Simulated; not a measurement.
# Ga4Li4S8, PBE: a self-consistent calculation at fixed positions

Program: an electronic-structure code (development build), plane waves with its own PAW datasets. The cell matches entry 1531588 of the Crystallography Open Database, at 0.989 times its volume per atom.

## Input

Lengths are in Å, energies in eV and positions fractional. Keys for the starting density, mixing and convergence are left out.

```yaml
crystal:
  lattice:
    - [6.489473, 0.0, 0.0]
    - [0.0, 7.834136, 0.0]
    - [0.0, 0.0, 6.194755]
  atoms:
    - { symbol: Ga, position: [0.07347, 0.87402, 0.62281] }
    - { symbol: Ga, position: [0.92653, 0.12598, 0.12281] }
    - { symbol: Ga, position: [0.42653, 0.37402, 0.12281] }
    - { symbol: Ga, position: [0.57347, 0.62598, 0.62281] }
    - { symbol: Li, position: [0.417, 0.877, 0.116] }
    - { symbol: Li, position: [0.583, 0.123, 0.616] }
    - { symbol: Li, position: [0.083, 0.377, 0.616] }
    - { symbol: Li, position: [0.917, 0.623, 0.116] }
    - { symbol: S, position: [0.0662, 0.8836, 0.9894] }
    - { symbol: S, position: [0.9338, 0.1164, 0.4894] }
    - { symbol: S, position: [0.4338, 0.3836, 0.4894] }
    - { symbol: S, position: [0.5662, 0.6164, 0.9894] }
    - { symbol: S, position: [0.9056, 0.6367, 0.508] }
    - { symbol: S, position: [0.0944, 0.3633, 0.008] }
    - { symbol: S, position: [0.5944, 0.1367, 0.008] }
    - { symbol: S, position: [0.4056, 0.8633, 0.508] }
kpoints:
  mp_grid: { grid: [3, 3, 3], shift: [0.0, 0.5, 0.0] }
magnetization:
  spin_polarized: false
scf:
  occupations: { method: fermi_dirac }
  lower_state_search: "off"
hamiltonian:
  pseudopotentials: { kind: paw }
  xc: pbe
basis:
  ecutwfc: 420
```

## Result

- Free energy: -23183.8122 eV per cell, -1448.9883 eV per atom (its zero depends on the PAW datasets)
- Energy extrapolated to zero smearing: -23183.8122 eV per cell
- Valence electrons: 112
- k-points at the start of the run: 8
- Spin: not polarised

Electrons near each atom are the smooth valence density's integral over a sphere (radii in Å: Ga 1.40, Li 1.40, S 1.32). The spheres may overlap, only waves up to 11 Å⁻¹ are summed, and the values aren't ionic charges.

| Atom | Electrons |
|---|---|
| Ga 1 | 12.41 |
| Ga 2 | 12.41 |
| Ga 3 | 12.41 |
| Ga 4 | 12.41 |
| Li 5 | 2.93 |
| Li 6 | 2.93 |
| Li 7 | 2.93 |
| Li 8 | 2.93 |
| S 9 | 5.45 |
| S 10 | 5.45 |
| S 11 | 5.45 |
| S 12 | 5.45 |
| S 13 | 5.44 |
| S 14 | 5.44 |
| S 15 | 5.44 |
| S 16 | 5.44 |

Long-wave Fourier components of the smooth valence density, as its integral over the cell times exp(-iG·r), in electrons:

| h k l | d, Å | Re | Im |
|---|---|---|---|
| 1 1 0 | 4.998 | 24.4 | 0.00 |
| 1 -1 0 | 4.998 | 24.4 | 0.00 |
| 0 1 1 | 4.859 | -18.8 | -19.0 |
| 0 1 -1 | 4.859 | 18.8 | -19.0 |
| 0 2 0 | 3.917 | -0.88 | 0.00 |
| 1 1 1 | 3.890 | 7.46 | 7.73 |
| 1 1 -1 | 3.890 | -7.46 | 7.73 |
| 1 -1 1 | 3.890 | 7.46 | 7.73 |
| 1 -1 -1 | 3.890 | -7.46 | 7.73 |
| 1 2 0 | 3.353 | 33.1 | 0.00 |
| 1 -2 0 | 3.353 | -33.1 | 0.00 |
| 2 0 0 | 3.245 | 39.2 | 0.00 |
| 0 0 2 | 3.097 | 24.3 | -43.8 |
| 2 1 0 | 2.998 | 13.4 | 0.00 |

This state isn't known to be the ground state.
